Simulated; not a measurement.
# Cs2Cl6Fe2O, r2SCAN: a self-consistent calculation at fixed positions

Program: an electronic-structure code (development build), plane waves with its own PAW datasets. The cell is a crystal's, with a point defect. It was generated, and needn't be a real material.

## Input

Lengths are in Å, energies in eV and positions fractional. Keys for the starting density, mixing and convergence are left out.

```yaml
crystal:
  lattice:
    - [3.659742, 6.349672, -0.071575]
    - [-3.493778, 6.253853, -0.081635]
    - [0.008385, -0.073734, 6.371204]
  atoms:
    - { symbol: Cs, position: [0.332842, 0.334946, 0.750403] }
    - { symbol: Cs, position: [0.664735, 0.670179, 0.254345] }
    - { symbol: Cl, position: [0.144271, 0.15966, 0.254035] }
    - { symbol: Cl, position: [0.843884, 0.312288, 0.757591] }
    - { symbol: Cl, position: [0.687295, 0.154562, 0.255313] }
    - { symbol: Cl, position: [0.842175, 0.839671, 0.753187] }
    - { symbol: Cl, position: [0.150588, 0.689071, 0.26066] }
    - { symbol: Cl, position: [0.314766, 0.840594, 0.75042] }
    - { symbol: Fe, position: [0.012272, 0.994372, 0.000506] }
    - { symbol: Fe, position: [0.991221, 0.005209, 0.493562] }
    - { symbol: O, position: [0.402079, 0.388656, 0.263372] }
kpoints:
  mp_grid: { grid: [3, 3, 3], shift: [0.5, 0.0, 0.0] }
magnetization:
  spin_polarized: false
scf:
  occupations: { method: gaussian, width: 0.0211 }
  lower_state_search: "off"
hamiltonian:
  pseudopotentials: { kind: paw }
  xc: r2scan
basis:
  ecutwfc: 500
```

## Result

- Free energy: -27420.4121 eV per cell, -2492.7647 eV per atom (its zero depends on the PAW datasets)
- Energy extrapolated to zero smearing: -27420.4121 eV per cell
- Valence electrons: 98
- k-points at the start of the run: 14
- Spin: not polarised

Electrons near each atom are the smooth valence density's integral over a sphere (radii in Å: Cs 1.40, Cl 1.28, Fe 1.40, O 0.95). The spheres may overlap, only waves up to 11 Å⁻¹ are summed, and the values aren't ionic charges.

| Atom | Electrons |
|---|---|
| Cs 1 | 6.68 |
| Cs 2 | 6.67 |
| Cl 3 | 6.21 |
| Cl 4 | 6.20 |
| Cl 5 | 6.29 |
| Cl 6 | 6.19 |
| Cl 7 | 6.25 |
| Cl 8 | 6.19 |
| Fe 9 | 15.15 |
| Fe 10 | 15.19 |
| O 11 | 5.48 |

Long-wave Fourier components of the smooth valence density, as its integral over the cell times exp(-iG·r), in electrons:

| h k l | d, Å | Re | Im |
|---|---|---|---|
| 0 0 1 | 6.370 | -0.96 | -6.11 |
| 1 1 0 | 6.299 | 32.4 | 5.14 |
| 1 0 0 | 6.292 | 26.8 | -3.25 |
| 0 1 0 | 6.149 | 26.5 | -3.38 |
| 1 1 -1 | 4.533 | -3.73 | 0.42 |
| 1 0 -1 | 4.497 | 1.72 | -4.34 |
| 0 1 -1 | 4.456 | 2.42 | -2.22 |
| 1 0 1 | 4.456 | -0.96 | 2.03 |
| 1 1 1 | 4.426 | 3.41 | -3.59 |
| 0 1 1 | 4.393 | -1.78 | 3.94 |
| 2 1 0 | 3.664 | 26.4 | -5.62 |
| 1 2 0 | 3.580 | 26.4 | -5.04 |
| 1 -1 0 | 3.576 | 29.3 | -0.18 |
| 2 1 -1 | 3.203 | 4.14 | 0.35 |

This state isn't known to be the ground state.
